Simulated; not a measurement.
# La4Sn2Se10, PBE: a self-consistent calculation at fixed positions

Program: an electronic-structure code (development build), plane waves with its own PAW datasets. The cell is a known structure type with other elements put in, then strained and with its atoms displaced. It was generated, and needn't be a real material.

## Input

Lengths are in Å, energies in eV and positions fractional. Keys for the starting density, mixing and convergence are left out.

```yaml
crystal:
  lattice:
    - [8.169268, -0.029459, 0.159775]
    - [-0.042931, 11.923873, -0.161996]
    - [0.078792, -0.054819, 4.097262]
  atoms:
    - { symbol: La, position: [0.437926, 0.178651, 0.542] }
    - { symbol: La, position: [0.534772, 0.815594, 0.529404] }
    - { symbol: La, position: [0.942886, 0.317657, 0.501367] }
    - { symbol: La, position: [0.984516, 0.684132, 0.49106] }
    - { symbol: Sn, position: [0.025359, 0.005513, 0.033084] }
    - { symbol: Sn, position: [0.5094, 0.495473, 0.988901] }
    - { symbol: Se, position: [0.847858, 0.090726, 0.550663] }
    - { symbol: Se, position: [0.178408, 0.89573, 0.446481] }
    - { symbol: Se, position: [0.336007, 0.410145, 0.503183] }
    - { symbol: Se, position: [0.701314, 0.584972, 0.487658] }
    - { symbol: Se, position: [0.181534, 0.196119, 0.008052] }
    - { symbol: Se, position: [0.82825, 0.817376, 0.974158] }
    - { symbol: Se, position: [0.637154, 0.292877, 0.990592] }
    - { symbol: Se, position: [0.263096, 0.682245, 0.984384] }
    - { symbol: Se, position: [0.491852, 0.998653, 0.000117] }
    - { symbol: Se, position: [0.007622, 0.491266, 0.037766] }
kpoints:
  mp_grid: { grid: [3, 2, 5], shift: [0.0, 0.5, 0.0] }
magnetization:
  spin_polarized: false
scf:
  occupations: { method: fermi_dirac }
  lower_state_search: "off"
hamiltonian:
  pseudopotentials: { kind: paw }
  xc: pbe
basis:
  ecutwfc: 420
```

## Result

- Free energy: -91758.7328 eV per cell, -5734.9208 eV per atom (its zero depends on the PAW datasets)
- Energy extrapolated to zero smearing: -91758.6624 eV per cell
- Valence electrons: 232
- k-points at the start of the run: 15
- Spin: not polarised

Electrons near each atom are the smooth valence density's integral over a sphere (radii in Å: La 1.40, Sn 1.40, Se 1.40). The spheres may overlap, only waves up to 11 Å⁻¹ are summed, and the values aren't ionic charges.

| Atom | Electrons |
|---|---|
| La 1 | 8.28 |
| La 2 | 8.16 |
| La 3 | 8.21 |
| La 4 | 8.39 |
| Sn 5 | 12.25 |
| Sn 6 | 12.18 |
| Se 7 | 15.08 |
| Se 8 | 15.07 |
| Se 9 | 15.07 |
| Se 10 | 15.17 |
| Se 11 | 15.17 |
| Se 12 | 15.16 |
| Se 13 | 15.14 |
| Se 14 | 14.97 |
| Se 15 | 15.10 |
| Se 16 | 15.09 |

Long-wave Fourier components of the smooth valence density, as its integral over the cell times exp(-iG·r), in electrons:

| h k l | d, Å | Re | Im |
|---|---|---|---|
| 0 1 0 | 11.920 | 0.11 | -2.00 |
| 1 0 0 | 8.165 | 5.48 | -3.97 |
| 1 -1 0 | 6.756 | 13.9 | -11.6 |
| 1 1 0 | 6.716 | 9.06 | 6.12 |
| 0 2 0 | 5.960 | 11.0 | 0.92 |
| 1 -2 0 | 4.829 | -8.13 | 7.54 |
| 1 2 0 | 4.799 | 5.86 | -6.25 |
| 0 0 1 | 4.094 | 22.4 | 0.56 |
| 2 0 0 | 4.082 | 6.50 | -0.86 |
| 0 3 0 | 3.974 | -6.15 | 2.83 |
| 0 1 -1 | 3.904 | 0.02 | -5.10 |
| 2 -1 0 | 3.870 | 5.95 | 13.5 |
| 2 1 0 | 3.854 | 1.10 | -9.64 |
| 0 1 1 | 3.840 | 5.86 | -0.97 |

This state isn't known to be the ground state.
